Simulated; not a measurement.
# ZnBr, PBE: a self-consistent calculation at fixed positions

Program: an electronic-structure code (development build), plane waves with its own PAW datasets. The cell is a known structure type with other elements put in, then strained and with its atoms displaced. It was generated, and needn't be a real material.

## Input

Lengths are in Å, energies in eV and positions fractional. Keys for the starting density, mixing and convergence are left out.

```yaml
crystal:
  lattice:
    - [3.487998, -0.017089, 0.054961]
    - [-0.017089, 3.599937, 0.009448]
    - [0.054961, 0.009448, 3.676558]
  atoms:
    - { symbol: Zn, position: [0.046731, 0.068043, 0.060606] }
    - { symbol: Br, position: [0.400595, 0.468635, 0.428407] }
kpoints:
  mp_grid: { grid: [5, 5, 5], shift: [0.0, 0.0, 0.0] }
magnetization:
  spin_polarized: false
scf:
  occupations: { method: fermi_dirac }
  lower_state_search: "off"
hamiltonian:
  pseudopotentials: { kind: paw }
  xc: pbe
basis:
  ecutwfc: 420
```

## Result

- Free energy: -6102.0886 eV per cell, -3051.0443 eV per atom (its zero depends on the PAW datasets)
- Energy extrapolated to zero smearing: -6102.0753 eV per cell
- Valence electrons: 19
- k-points at the start of the run: 63
- Spin: not polarised

Electrons near each atom are the smooth valence density's integral over a sphere (radii in Å: Zn 1.40, Br 1.40). The spheres may overlap, only waves up to 11 Å⁻¹ are summed, and the values aren't ionic charges.

| Atom | Electrons |
|---|---|
| Zn 1 | 11.00 |
| Br 2 | 6.07 |

Long-wave Fourier components of the smooth valence density, as its integral over the cell times exp(-iG·r), in electrons:

| h k l | d, Å | Re | Im |
|---|---|---|---|
| 0 0 1 | 3.675 | 5.12 | -5.11 |
| 0 1 0 | 3.600 | 4.66 | -4.53 |
| 1 0 0 | 3.487 | 5.74 | -4.71 |
| 0 1 1 | 2.579 | 6.92 | -4.31 |
| 1 0 1 | 2.569 | 6.92 | -3.01 |
| 0 1 -1 | 2.565 | 9.61 | -0.86 |
| 1 -1 0 | 2.517 | 9.24 | 1.80 |
| 1 1 0 | 2.492 | 6.89 | -3.60 |
| 1 0 -1 | 2.491 | 9.32 | 0.98 |
| 1 -1 1 | 2.095 | 5.87 | -2.37 |
| 1 1 1 | 2.088 | 2.72 | -6.83 |
| 1 -1 -1 | 2.059 | 4.86 | 3.27 |
| 1 1 -1 | 2.038 | 5.38 | -2.49 |
| 0 0 2 | 1.838 | 4.55 | -3.81 |

This state isn't known to be the ground state.
